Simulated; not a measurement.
# Se4Zr2Cu, PBE: a self-consistent calculation at fixed positions

Program: an electronic-structure code (development build), plane waves with its own PAW datasets. The system is an isolated atom, molecule or cluster in a periodic box.

## Input

Lengths are in Å, energies in eV and positions fractional. Keys for the starting density, mixing and convergence are left out.

```yaml
crystal:
  lattice:
    - [15.580252, 0.0, 0.0]
    - [0.0, 15.580252, 0.0]
    - [0.0, 0.0, 15.580252]
  atoms:
    - { symbol: Se, position: [0.5, 0.5, 0.5] }
    - { symbol: Zr, position: [0.375280324, 0.616040454, 0.468076268] }
    - { symbol: Zr, position: [0.624719676, 0.616040454, 0.468076268] }
    - { symbol: Cu, position: [0.5, 0.580819311, 0.63128553] }
    - { symbol: Se, position: [0.375280324, 0.556987586, 0.304867007] }
    - { symbol: Se, position: [0.5, 0.732080907, 0.436152537] }
    - { symbol: Se, position: [0.624719676, 0.675093321, 0.63128553] }
kpoints:
  mp_grid: { grid: [1, 1, 1], shift: [0.0, 0.0, 0.0] }
magnetization:
  spin_polarized: false
scf:
  occupations: { method: fermi_dirac }
  lower_state_search: "off"
hamiltonian:
  pseudopotentials: { kind: paw }
  xc: pbe
basis:
  ecutwfc: 420
```

## Result

- Free energy: -36867.3340 eV per cell, -5266.7620 eV per atom (its zero depends on the PAW datasets)
- Energy extrapolated to zero smearing: -36867.2079 eV per cell
- Valence electrons: 107
- k-points at the start of the run: 1
- Spin: not polarised

Electrons near each atom are the smooth valence density's integral over a sphere (radii in Å: Se 1.40, Zr 1.40, Cu 1.40). The spheres may overlap, only waves up to 11 Å⁻¹ are summed, and the values aren't ionic charges.

| Atom | Electrons |
|---|---|
| Se 1 | 15.02 |
| Zr 2 | 9.85 |
| Zr 3 | 9.88 |
| Cu 4 | 18.26 |
| Se 5 | 14.78 |
| Se 6 | 14.93 |
| Se 7 | 14.89 |

Long-wave Fourier components of the smooth valence density, as its integral over the cell times exp(-iG·r), in electrons:

| h k l | d, Å | Re | Im |
|---|---|---|---|
| 0 0 1 | 15.580 | -81.4 | -0.28 |
| 0 1 0 | 15.580 | -72.9 | 59.7 |
| 1 0 0 | 15.580 | -89.2 | -0.08 |
| 0 1 1 | 11.017 | 51.1 | -45.2 |
| 0 1 -1 | 11.017 | 56.6 | -46.6 |
| 1 0 1 | 11.017 | 50.3 | -5.81 |
| 1 0 -1 | 11.017 | 88.0 | -1.73 |
| 1 1 0 | 11.017 | 54.6 | -43.3 |
| 1 -1 0 | 11.017 | 66.6 | 54.2 |
| 1 1 1 | 8.995 | -24.7 | 29.7 |
| 1 1 -1 | 8.995 | -55.8 | 45.8 |
| 1 -1 1 | 8.995 | -39.7 | -24.4 |
| 1 -1 -1 | 8.995 | -62.3 | -51.7 |
| 0 0 2 | 7.790 | 30.0 | -4.70 |

This state isn't known to be the ground state.
